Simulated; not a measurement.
# I2Zn2O8H2, PBE: a self-consistent calculation at fixed positions

Program: an electronic-structure code (development build), plane waves with its own PAW datasets. The cell is strained, with displaced atoms. It was generated, and needn't be a real material.

## Input

Lengths are in Å, energies in eV and positions fractional. Keys for the starting density, mixing and convergence are left out.

```yaml
crystal:
  lattice:
    - [4.71277, 0.02091, 0.01317]
    - [2.33126, -5.655239, -0.00123]
    - [-0.015712, -0.008794, -6.393553]
  atoms:
    - { symbol: I, position: [0.777815, 0.385947, 0.64334] }
    - { symbol: I, position: [0.164528, 0.612664, 0.145995] }
    - { symbol: Zn, position: [0.456638, 0.003796, 0.889144] }
    - { symbol: Zn, position: [0.465213, 0.996646, 0.395877] }
    - { symbol: O, position: [0.704022, 0.11369, 0.641696] }
    - { symbol: O, position: [0.8201, 0.88227, 0.14408] }
    - { symbol: O, position: [0.038389, 0.308553, 0.431408] }
    - { symbol: O, position: [0.360725, 0.685815, 0.929419] }
    - { symbol: O, position: [0.577757, 0.315659, 0.429104] }
    - { symbol: O, position: [0.897568, 0.684775, 0.929544] }
    - { symbol: O, position: [0.204969, 0.180018, 0.152748] }
    - { symbol: O, position: [0.391468, 0.818106, 0.648768] }
    - { symbol: H, position: [0.035354, 0.335111, 0.139732] }
    - { symbol: H, position: [0.367572, 0.662651, 0.639592] }
kpoints:
  mp_grid: { grid: [4, 3, 3], shift: [0.0, 0.5, 0.5] }
magnetization:
  spin_polarized: false
scf:
  occupations: { method: fermi_dirac }
  lower_state_search: "off"
hamiltonian:
  pseudopotentials: { kind: paw }
  xc: pbe
basis:
  ecutwfc: 420
```

## Result

- Free energy: -26210.5177 eV per cell, -1872.1798 eV per atom (its zero depends on the PAW datasets)
- Energy extrapolated to zero smearing: -26210.4391 eV per cell
- Valence electrons: 108
- k-points at the start of the run: 19
- Spin: not polarised

Electrons near each atom are the smooth valence density's integral over a sphere (radii in Å: I 1.40, Zn 1.40, O 0.95, H 0.66). The spheres may overlap, only waves up to 11 Å⁻¹ are summed, and the values aren't ionic charges.

| Atom | Electrons |
|---|---|
| I 1 | 16.29 |
| I 2 | 16.18 |
| Zn 3 | 11.26 |
| Zn 4 | 11.29 |
| O 5 | 5.75 |
| O 6 | 5.73 |
| O 7 | 5.80 |
| O 8 | 5.76 |
| O 9 | 5.78 |
| O 10 | 5.76 |
| O 11 | 5.80 |
| O 12 | 5.80 |
| H 13 | 1.04 |
| H 14 | 1.00 |

Long-wave Fourier components of the smooth valence density, as its integral over the cell times exp(-iG·r), in electrons:

| h k l | d, Å | Re | Im |
|---|---|---|---|
| 0 0 1 | 6.394 | -0.67 | 0.11 |
| 0 1 0 | 5.665 | 3.29 | -0.07 |
| 1 0 0 | 4.365 | -10.6 | -2.16 |
| 1 1 0 | 4.338 | -10.5 | -2.53 |
| 0 1 1 | 4.246 | 1.15 | 25.4 |
| 0 1 -1 | 4.234 | -1.99 | 24.7 |
| 1 0 -1 | 3.615 | 25.4 | -4.99 |
| 1 1 -1 | 3.596 | -25.3 | 5.41 |
| 1 0 1 | 3.595 | -7.77 | -26.4 |
| 1 1 1 | 3.583 | 8.50 | 25.2 |
| 0 0 2 | 3.197 | 5.17 | -7.85 |
| 1 -1 0 | 2.960 | -34.2 | -1.09 |
| 1 2 0 | 2.935 | -34.7 | -1.72 |
| 0 2 0 | 2.833 | 2.15 | -0.26 |

This state isn't known to be the ground state.
